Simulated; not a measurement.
# NaOCN, PBE: a self-consistent calculation at fixed positions

Program: an electronic-structure code (development build), plane waves with its own PAW datasets. The cell is strained, with displaced atoms. It was generated, and needn't be a real material.

## Input

Lengths are in Å, energies in eV and positions fractional. Keys for the starting density, mixing and convergence are left out.

```yaml
crystal:
  lattice:
    - [1.156892, -3.385717, 0.015585]
    - [0.01358, 1.916528, -3.066787]
    - [4.300731, 3.420924, -0.017971]
  atoms:
    - { symbol: Na, position: [0.489862, 0.457875, 0.516086] }
    - { symbol: O, position: [0.947517, 0.077425, 0.752289] }
    - { symbol: C, position: [0.00956, 0.004781, 0.00418] }
    - { symbol: "N", position: [0.077763, 0.923317, 0.233461] }
kpoints:
  mp_grid: { grid: [6, 6, 4], shift: [0.5, 0.5, 0.0] }
magnetization:
  spin_polarized: false
scf:
  occupations: { method: fermi_dirac }
  lower_state_search: "off"
hamiltonian:
  pseudopotentials: { kind: paw }
  xc: pbe
basis:
  ecutwfc: 420
```

## Result

- Free energy: -2689.9568 eV per cell, -672.4892 eV per atom (its zero depends on the PAW datasets)
- Energy extrapolated to zero smearing: -2689.9568 eV per cell
- Valence electrons: 24
- k-points at the start of the run: 72
- Spin: not polarised

Electrons near each atom are the smooth valence density's integral over a sphere (radii in Å: Na 1.40, O 0.95, C 1.06, N 1.02). The spheres may overlap, only waves up to 11 Å⁻¹ are summed, and the values aren't ionic charges.

| Atom | Electrons |
|---|---|
| Na 1 | 8.34 |
| O 2 | 5.90 |
| C 3 | 5.36 |
| N 4 | 5.39 |

Long-wave Fourier components of the smooth valence density, as its integral over the cell times exp(-iG·r), in electrons:

| h k l | d, Å | Re | Im |
|---|---|---|---|
| 0 0 1 | 5.067 | -4.19 | 1.67 |
| 1 -1 -1 | 3.061 | 1.90 | -0.68 |
| 0 1 0 | 3.058 | 2.78 | -2.29 |
| 1 0 0 | 3.025 | 2.78 | -0.76 |
| 0 1 1 | 2.892 | 12.4 | 1.95 |
| 1 -1 0 | 2.876 | 13.3 | -1.00 |
| 1 0 -1 | 2.869 | 11.8 | -0.28 |
| 0 0 2 | 2.533 | 0.88 | -2.02 |
| 1 -1 -2 | 2.422 | 4.06 | -0.17 |
| 0 1 -1 | 2.409 | 4.49 | 1.43 |
| 1 0 1 | 2.390 | 5.37 | 0.60 |
| 0 1 2 | 2.182 | -9.12 | -0.39 |
| 1 0 -2 | 2.174 | -9.10 | -1.07 |
| 1 -1 1 | 2.167 | -8.28 | 2.33 |

This state isn't known to be the ground state.
